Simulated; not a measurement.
# S6Lu4, a composed functional: a self-consistent calculation at fixed positions

Program: an electronic-structure code (development build), plane waves with its own PAW datasets. The cell is strained, with displaced atoms. It was generated, and needn't be a real material.

## Input

Lengths are in Å, energies in eV and positions fractional. Keys for the starting density, mixing and convergence are left out.

```yaml
crystal:
  lattice:
    - [3.401044, -2.208745, -5.792036]
    - [-3.266661, 6.019417, 0.116994]
    - [4.162225, 2.246571, 5.643499]
  atoms:
    - { symbol: S, position: [0.490489, 0.943386, 0.771006] }
    - { symbol: S, position: [0.805177, 0.529331, 0.754211] }
    - { symbol: S, position: [0.187453, 0.241861, 0.748539] }
    - { symbol: S, position: [0.493918, 0.037492, 0.254796] }
    - { symbol: S, position: [0.2582, 0.47114, 0.265458] }
    - { symbol: S, position: [0.802086, 0.755072, 0.251346] }
    - { symbol: Lu, position: [0.711393, 0.350706, 0.071229] }
    - { symbol: Lu, position: [0.329199, 0.171046, 0.464557] }
    - { symbol: Lu, position: [0.272774, 0.626462, 0.956365] }
    - { symbol: Lu, position: [0.685673, 0.856534, 0.546752] }
kpoints:
  mp_grid: { grid: [4, 3, 3], shift: [0.5, 0.0, 0.0] }
magnetization:
  spin_polarized: false
scf:
  occupations: { method: fermi_dirac }
  lower_state_search: "off"
hamiltonian:
  pseudopotentials: { kind: paw }
  xc: { exchange: r2scan, correlation: pbe }
basis:
  ecutwfc: 500
```

## Result

- Free energy: -64423.8801 eV per cell, -6442.3880 eV per atom (its zero depends on the PAW datasets)
- Energy extrapolated to zero smearing: -64423.8801 eV per cell
- Valence electrons: 136
- k-points at the start of the run: 18
- Spin: not polarised

Electrons near each atom are the smooth valence density's integral over a sphere (radii in Å: S 1.32, Lu 1.40). The spheres may overlap, only waves up to 11 Å⁻¹ are summed, and the values aren't ionic charges.

| Atom | Electrons |
|---|---|
| S 1 | 5.42 |
| S 2 | 5.46 |
| S 3 | 5.41 |
| S 4 | 5.49 |
| S 5 | 5.55 |
| S 6 | 5.38 |
| Lu 7 | 22.62 |
| Lu 8 | 22.70 |
| Lu 9 | 22.80 |
| Lu 10 | 22.72 |

Long-wave Fourier components of the smooth valence density, as the integral over the cell of the density times exp(-iG·r), in electrons:

| h k l | d, Å | Re | Im |
|---|---|---|---|
| 0 0 1 | 6.287 | -1.45 | -2.03 |
| 1 -1 0 | 5.810 | -4.61 | 1.76 |
| 1 0 -1 | 5.704 | 5.36 | -5.18 |
| 0 1 0 | 5.606 | -4.08 | -3.42 |
| 1 0 0 | 5.165 | -31.4 | -0.19 |
| 1 -1 -1 | 5.040 | -28.8 | -0.12 |
| 0 1 -1 | 4.962 | -31.6 | -1.03 |
| 1 -1 1 | 3.767 | -57.5 | 1.65 |
| 0 1 1 | 3.685 | -56.6 | 4.15 |
| 1 0 -2 | 3.662 | -57.1 | -5.80 |
| 2 -1 -1 | 3.533 | 65.5 | 5.16 |
| 1 -2 0 | 3.422 | 64.1 | 1.83 |
| 1 1 -1 | 3.415 | 60.7 | 4.24 |
| 1 0 1 | 3.247 | 12.4 | 1.06 |

This state isn't known to be the ground state.
